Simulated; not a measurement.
# N4H8MnCl2, BLYP: a self-consistent calculation at fixed positions

Program: an electronic-structure code (development build), plane waves with its own PAW datasets. The cell is strained, with displaced atoms. It was generated, and needn't be a real material.

## Input

Lengths are in Å, energies in eV and positions fractional. Keys for the starting density, mixing and convergence are left out.

```yaml
crystal:
  lattice:
    - [4.559587, 4.114101, 0.059926]
    - [4.470598, -4.013225, -0.017174]
    - [1.120696, -0.027055, -4.137846]
  atoms:
    - { symbol: "N", position: [0.249171, 0.859863, 0.616463] }
    - { symbol: "N", position: [0.145039, 0.756106, 0.377412] }
    - { symbol: "N", position: [0.75201, 0.153476, 0.404306] }
    - { symbol: "N", position: [0.850687, 0.245693, 0.605728] }
    - { symbol: H, position: [0.327889, 0.981318, 0.461468] }
    - { symbol: H, position: [0.005989, 0.676302, 0.516069] }
    - { symbol: H, position: [0.667845, 0.0104, 0.505397] }
    - { symbol: H, position: [0.988124, 0.328468, 0.477844] }
    - { symbol: Mn, position: [0.007531, 0.999358, 0.995135] }
    - { symbol: Cl, position: [0.277548, 0.285418, 0.986912] }
    - { symbol: Cl, position: [0.715295, 0.739123, 0.005103] }
    - { symbol: H, position: [0.358653, 0.727257, 0.707436] }
    - { symbol: H, position: [0.26905, 0.629852, 0.279336] }
    - { symbol: H, position: [0.642488, 0.267049, 0.292558] }
    - { symbol: H, position: [0.716961, 0.368426, 0.698075] }
kpoints:
  mp_grid: { grid: [3, 3, 4], shift: [0.5, 0.0, 0.0] }
magnetization:
  spin_polarized: false
scf:
  occupations: { method: fermi_dirac }
  lower_state_search: "off"
hamiltonian:
  pseudopotentials: { kind: paw }
  xc: blyp
basis:
  ecutwfc: 420
```

## Result

- Free energy: -7746.4170 eV per cell, -516.4278 eV per atom (its zero depends on the PAW datasets)
- Energy extrapolated to zero smearing: -7746.2876 eV per cell
- Valence electrons: 57
- k-points at the start of the run: 19
- Spin: not polarised

Electrons near each atom are the smooth valence density's integral over a sphere (radii in Å: N 1.02, H 0.66, Mn 1.40, Cl 1.28). The spheres may overlap, only waves up to 11 Å⁻¹ are summed, and the values aren't ionic charges.

| Atom | Electrons |
|---|---|
| N 1 | 5.33 |
| N 2 | 5.23 |
| N 3 | 5.61 |
| N 4 | 5.51 |
| H 5 | 1.03 |
| H 6 | 0.91 |
| H 7 | 0.94 |
| H 8 | 0.93 |
| Mn 9 | 14.24 |
| Cl 10 | 6.20 |
| Cl 11 | 6.21 |
| H 12 | 0.91 |
| H 13 | 0.81 |
| H 14 | 0.97 |
| H 15 | 0.80 |

Long-wave Fourier components of the smooth valence density, as its integral over the cell times exp(-iG·r), in electrons:

| h k l | d, Å | Re | Im |
|---|---|---|---|
| 1 0 0 | 6.026 | 16.2 | -0.58 |
| 0 1 0 | 5.870 | 17.0 | -0.01 |
| 1 1 0 | 4.362 | 17.3 | -0.19 |
| 0 0 1 | 4.143 | 6.25 | 0.51 |
| 1 -1 0 | 4.062 | 5.81 | -0.05 |
| 0 1 1 | 3.728 | 7.45 | 1.38 |
| 1 0 1 | 3.708 | 6.83 | -1.20 |
| 1 1 1 | 3.485 | 1.02 | 0.27 |
| 1 0 -1 | 3.179 | 4.91 | -1.20 |
| 0 1 -1 | 3.121 | 4.58 | 0.28 |
| 2 0 0 | 3.013 | -5.63 | -1.37 |
| 0 2 0 | 2.935 | -5.30 | 1.37 |
| 1 -1 -1 | 2.928 | 26.5 | -0.49 |
| 1 -1 1 | 2.873 | 25.7 | 0.69 |

This state isn't known to be the ground state.
